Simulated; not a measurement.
# P2Cu2Th, PBE: a self-consistent calculation at fixed positions

Program: an electronic-structure code (development build), plane waves with its own PAW datasets. The cell is strained, with displaced atoms. It was generated, and needn't be a real material.

## Input

Lengths are in Å, energies in eV and positions fractional. Keys for the starting density, mixing and convergence are left out.

```yaml
crystal:
  lattice:
    - [1.951225, 3.46335, -0.023691]
    - [-2.06204, 3.52733, 0.058163]
    - [-0.131459, 0.031964, 6.530273]
  atoms:
    - { symbol: P, position: [0.32725, 0.356858, 0.272992] }
    - { symbol: P, position: [0.663785, 0.667478, 0.743984] }
    - { symbol: Cu, position: [0.348708, 0.322131, 0.635661] }
    - { symbol: Cu, position: [0.675635, 0.654826, 0.367802] }
    - { symbol: Th, position: [0.996445, 0.009187, 0.016152] }
kpoints:
  mp_grid: { grid: [5, 5, 3], shift: [0.0, 0.0, 0.0] }
magnetization:
  spin_polarized: false
scf:
  occupations: { method: fermi_dirac }
  lower_state_search: "off"
hamiltonian:
  pseudopotentials: { kind: paw }
  xc: pbe
basis:
  ecutwfc: 420
```

## Result

- Free energy: -27999.1833 eV per cell, -5599.8367 eV per atom (its zero depends on the PAW datasets)
- Energy extrapolated to zero smearing: -27999.1773 eV per cell
- Valence electrons: 60
- k-points at the start of the run: 38
- Spin: not polarised

Electrons near each atom are the smooth valence density's integral over a sphere (radii in Å: P 1.39, Cu 1.40, Th 1.40). The spheres may overlap, only waves up to 11 Å⁻¹ are summed, and the values aren't ionic charges.

| Atom | Electrons |
|---|---|
| P 1 | 4.85 |
| P 2 | 4.73 |
| Cu 3 | 18.64 |
| Cu 4 | 18.68 |
| Th 5 | 8.60 |

Long-wave Fourier components of the smooth valence density, as its integral over the cell times exp(-iG·r), in electrons:

| h k l | d, Å | Re | Im |
|---|---|---|---|
| 0 0 1 | 6.526 | -15.3 | -0.62 |
| 0 1 0 | 3.526 | -13.2 | -1.21 |
| 1 1 0 | 3.494 | -12.0 | -0.01 |
| 1 0 0 | 3.431 | -13.3 | 1.26 |
| 0 0 2 | 3.263 | -3.22 | -0.41 |
| 0 1 1 | 3.155 | 30.1 | 1.56 |
| 1 1 1 | 3.092 | -2.30 | -0.77 |
| 1 0 -1 | 3.075 | -1.23 | 1.35 |
| 1 1 -1 | 3.069 | 29.3 | 0.43 |
| 0 1 -1 | 3.052 | -1.98 | -0.67 |
| 1 0 1 | 3.000 | 29.2 | -2.71 |
| 0 1 2 | 2.444 | -17.4 | -1.93 |
| 1 0 -2 | 2.401 | 26.3 | -0.70 |
| 1 1 2 | 2.395 | 26.7 | -1.24 |

This state isn't known to be the ground state.
